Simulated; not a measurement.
# BC3OF3H4, r2SCAN: a self-consistent calculation at fixed positions

Program: an electronic-structure code (development build), plane waves with its own PAW datasets. The system is an isolated atom, molecule or cluster in a periodic box.

## Input

Lengths are in Å, energies in eV and positions fractional. Keys for the starting density, mixing and convergence are left out.

```yaml
crystal:
  lattice:
    - [13.14641, 0.0, 0.0]
    - [0.0, 16.203289, 0.0]
    - [0.0, 0.0, 13.787411]
  atoms:
    - { symbol: B, position: [0.549209521, 0.569859006, 0.469450445] }
    - { symbol: C, position: [0.551283272, 0.612304728, 0.577762298] }
    - { symbol: C, position: [0.468551887, 0.495095684, 0.445701164] }
    - { symbol: C, position: [0.455651585, 0.429925635, 0.515360792] }
    - { symbol: O, position: [0.393130553, 0.36693374, 0.485314473] }
    - { symbol: F, position: [0.604955306, 0.588946428, 0.390731442] }
    - { symbol: F, position: [0.606869447, 0.681036643, 0.560693897] }
    - { symbol: H, position: [0.569838103, 0.574935022, 0.625146782] }
    - { symbol: H, position: [0.465667783, 0.634928507, 0.583550644] }
    - { symbol: H, position: [0.433789182, 0.482103057, 0.374853218] }
    - { symbol: F, position: [0.512838975, 0.4295208, 0.587614415] }
    - { symbol: H, position: [0.43771386, 0.318963357, 0.461012275] }
kpoints:
  mp_grid: { grid: [1, 1, 1], shift: [0.0, 0.0, 0.0] }
magnetization:
  spin_polarized: false
scf:
  occupations: { method: fermi_dirac }
  lower_state_search: "off"
hamiltonian:
  pseudopotentials: { kind: paw }
  xc: r2scan
basis:
  ecutwfc: 500
```

## Result

- Free energy: -3969.3861 eV per cell, -330.7822 eV per atom (its zero depends on the PAW datasets)
- Energy extrapolated to zero smearing: -3969.3861 eV per cell
- Valence electrons: 46
- k-points at the start of the run: 1
- Spin: not polarised

Electrons near each atom are the smooth valence density's integral over a sphere (radii in Å: B 1.15, C 1.06, O 0.95, F 0.96, H 0.66). The spheres may overlap, only waves up to 11 Å⁻¹ are summed, and the values aren't ionic charges.

| Atom | Electrons |
|---|---|
| B 1 | 4.12 |
| C 2 | 4.96 |
| C 3 | 4.37 |
| C 4 | 5.45 |
| O 5 | 5.96 |
| F 6 | 6.84 |
| F 7 | 6.88 |
| H 8 | 1.12 |
| H 9 | 0.78 |
| H 10 | 0.85 |
| F 11 | 6.97 |
| H 12 | 0.89 |

Long-wave Fourier components of the smooth valence density, as its integral over the cell times exp(-iG·r), in electrons:

| h k l | d, Å | Re | Im |
|---|---|---|---|
| 0 1 0 | 16.203 | -35.0 | 4.94 |
| 0 0 1 | 13.787 | -40.5 | 1.81 |
| 1 0 0 | 13.146 | -39.8 | 5.18 |
| 0 1 1 | 10.501 | 30.0 | -3.79 |
| 0 1 -1 | 10.501 | 31.2 | -3.30 |
| 1 1 0 | 10.209 | 20.1 | -6.63 |
| 1 -1 0 | 10.209 | 41.5 | 0.50 |
| 1 0 1 | 9.514 | 34.4 | -5.90 |
| 1 0 -1 | 9.514 | 35.6 | -1.47 |
| 1 1 1 | 8.205 | -17.2 | 5.39 |
| 1 1 -1 | 8.205 | -17.5 | 3.58 |
| 1 -1 1 | 8.205 | -37.1 | 0.24 |
| 1 -1 -1 | 8.205 | -35.9 | -1.31 |
| 0 2 0 | 8.102 | 11.4 | -3.70 |

This state isn't known to be the ground state.
